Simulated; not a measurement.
# BiMnO3, revPBE0: a self-consistent calculation at fixed positions

Program: an electronic-structure code (development build), plane waves with its own PAW datasets. The cell is a known structure type with other elements put in, at an estimated volume. It was generated, and needn't be a real material.

## Input

Lengths are in Å, energies in eV and positions fractional. Keys for the starting density, mixing and convergence are left out.

```yaml
crystal:
  lattice:
    - [3.76650238, 0.0, 0.0]
    - [0.0, 3.76650238, 0.0]
    - [0.0, 0.0, 4.60491329]
  atoms:
    - { symbol: Bi, position: [0.0, 0.0, 0.0] }
    - { symbol: Mn, position: [0.5, 0.5, 0.5677], spin: 4.5 }
    - { symbol: O, position: [0.5, 0.5, 0.2087] }
    - { symbol: O, position: [0.5, 0.0, 0.6919] }
    - { symbol: O, position: [0.0, 0.5, 0.6919] }
kpoints:
  mp_grid: { grid: [3, 3, 2], shift: [0, 0, 0] }
magnetization:
  spin_polarized: true
scf:
  occupations: { method: fermi_dirac }
hamiltonian:
  pseudopotentials: { kind: paw }
  xc: revpbe0
basis:
  ecutwfc: 420
```

## Result

The hybrid ran on the mesh above. Its free energy and density were then corrected to a 5×5×4 mesh, by adding the change that a revPBE run showed between the two meshes.

- Free energy: -18009.4449 eV per cell, -3601.8890 eV per atom (its zero depends on the PAW datasets)
- Valence electrons: 48
- k-points at the start of the run: 6
- Spin: collinear
- Total spin moment of the cell: about 4.0 μB

Electrons near each atom are the smooth valence density's integral over a sphere (radii in Å: Bi 1.40, Mn 1.40, O 0.95). The spheres may overlap, only waves up to 11 Å⁻¹ are summed, and the values aren't ionic charges. The spin moments are the program's own, from other spheres that don't overlap.

| Atom | Electrons | Spin moment, μB |
|---|---|---|
| Bi 1 | 12.51 | 0.02 |
| Mn 2 | 15.75 | 2.94 |
| O 3 | 5.77 | 0.02 |
| O 4 | 5.74 | -0.02 |
| O 5 | 5.74 | -0.02 |

Long-wave Fourier components of the smooth valence density, as its integral over the cell times exp(-iG·r), in electrons:

| h k l | d, Å | Re | Im |
|---|---|---|---|
| 0 0 1 | 4.605 | -2.90 | 9.92 |
| 0 1 0 | 3.767 | -7.07 | 0.00 |
| 1 0 0 | 3.767 | -7.07 | 0.00 |
| 0 1 1 | 2.916 | 15.6 | 0.12 |
| 0 1 -1 | 2.916 | 15.6 | -0.12 |
| 1 0 1 | 2.916 | 15.6 | 0.12 |
| 1 0 -1 | 2.916 | 15.6 | -0.12 |
| 1 1 0 | 2.663 | 12.2 | 0.00 |
| 1 -1 0 | 2.663 | 12.2 | 0.00 |
| 1 1 1 | 2.305 | 1.39 | -6.81 |
| 1 1 -1 | 2.305 | 1.39 | 6.81 |
| 1 -1 1 | 2.305 | 1.39 | -6.81 |
| 1 -1 -1 | 2.305 | 1.39 | 6.81 |
| 0 0 2 | 2.303 | 2.69 | -13.1 |

This state isn't known to be the ground state.
